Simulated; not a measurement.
# Cu2N2, PBE with spin-orbit coupling: a self-consistent calculation at fixed positions

Program: an electronic-structure code (development build), plane waves with its own PAW datasets. The cell is a known structure type with other elements put in, at an estimated volume. It was generated, and needn't be a real material.

## Input

Lengths are in Å, energies in eV and positions fractional. Keys for the starting density, mixing and convergence are left out.

```yaml
crystal:
  lattice:
    - [2.037568, 2.037568, 4.075136]
    - [4.075136, 2.037568, 2.037568]
    - [2.037568, 4.075136, 2.037568]
  atoms:
    - { symbol: Cu, position: [0.25, 0.25, 0.25], spin: 1, spin_axis: [0.40825, 0.8165, 0.40825] }
    - { symbol: Cu, position: [0.75, 0.75, 0.75], spin: 1, spin_axis: [0.40825, 0.8165, 0.40825] }
    - { symbol: "N", position: [0.0, 0.0, 0.0] }
    - { symbol: "N", position: [0.5, 0.5, 0.5] }
kpoints:
  mp_grid: { grid: [7, 7, 7], shift: [0.0, 0.0, 0.0] }
magnetization:
  noncollinear: true
  spin_orbit: true
scf:
  occupations: { method: fermi_dirac }
hamiltonian:
  pseudopotentials: { kind: paw_fr }
  xc: pbe
basis:
  ecutwfc: 420
```

## Result

- Free energy: -14014.8374 eV per cell, -3503.7094 eV per atom (its zero depends on the PAW datasets)
- Energy extrapolated to zero smearing: -14014.8031 eV per cell
- Valence electrons: 48
- k-points at the start of the run: 100
- Spin: spinor wavefunctions, with every site's spin moment under 0.01 μB

Electrons near each atom are the smooth valence density's integral over a sphere (radii in Å: Cu 1.40, N 1.02). The spheres may overlap, only waves up to 11 Å⁻¹ are summed, and the values aren't ionic charges.

| Atom | Electrons |
|---|---|
| Cu 1 | 19.16 |
| Cu 2 | 19.16 |
| N 3 | 4.83 |
| N 4 | 4.83 |

Long-wave Fourier components of the smooth valence density, as its integral over the cell times exp(-iG·r), in electrons:

| h k l | d, Å | Re | Im |
|---|---|---|---|
| 2 2 2 | 2.353 | -20.2 | 0.00 |
| 1 0 1 | 2.353 | -20.2 | 0.00 |
| 0 1 1 | 2.353 | -20.2 | 0.00 |
| 1 1 0 | 2.353 | -20.2 | 0.00 |
| 1 1 2 | 2.038 | 27.2 | 0.00 |
| 1 2 1 | 2.038 | 27.2 | 0.00 |
| 2 1 1 | 2.038 | 27.2 | 0.00 |
| 3 3 2 | 1.441 | 18.1 | 0.00 |
| 0 1 -1 | 1.441 | 18.1 | 0.00 |
| 1 0 -1 | 1.441 | 18.1 | 0.00 |
| 1 -1 0 | 1.441 | 18.1 | 0.00 |
| 2 3 3 | 1.441 | 18.1 | 0.00 |
| 3 2 3 | 1.441 | 18.1 | 0.00 |
| 1 2 3 | 1.229 | -12.0 | 0.00 |

This state isn't known to be the ground state.
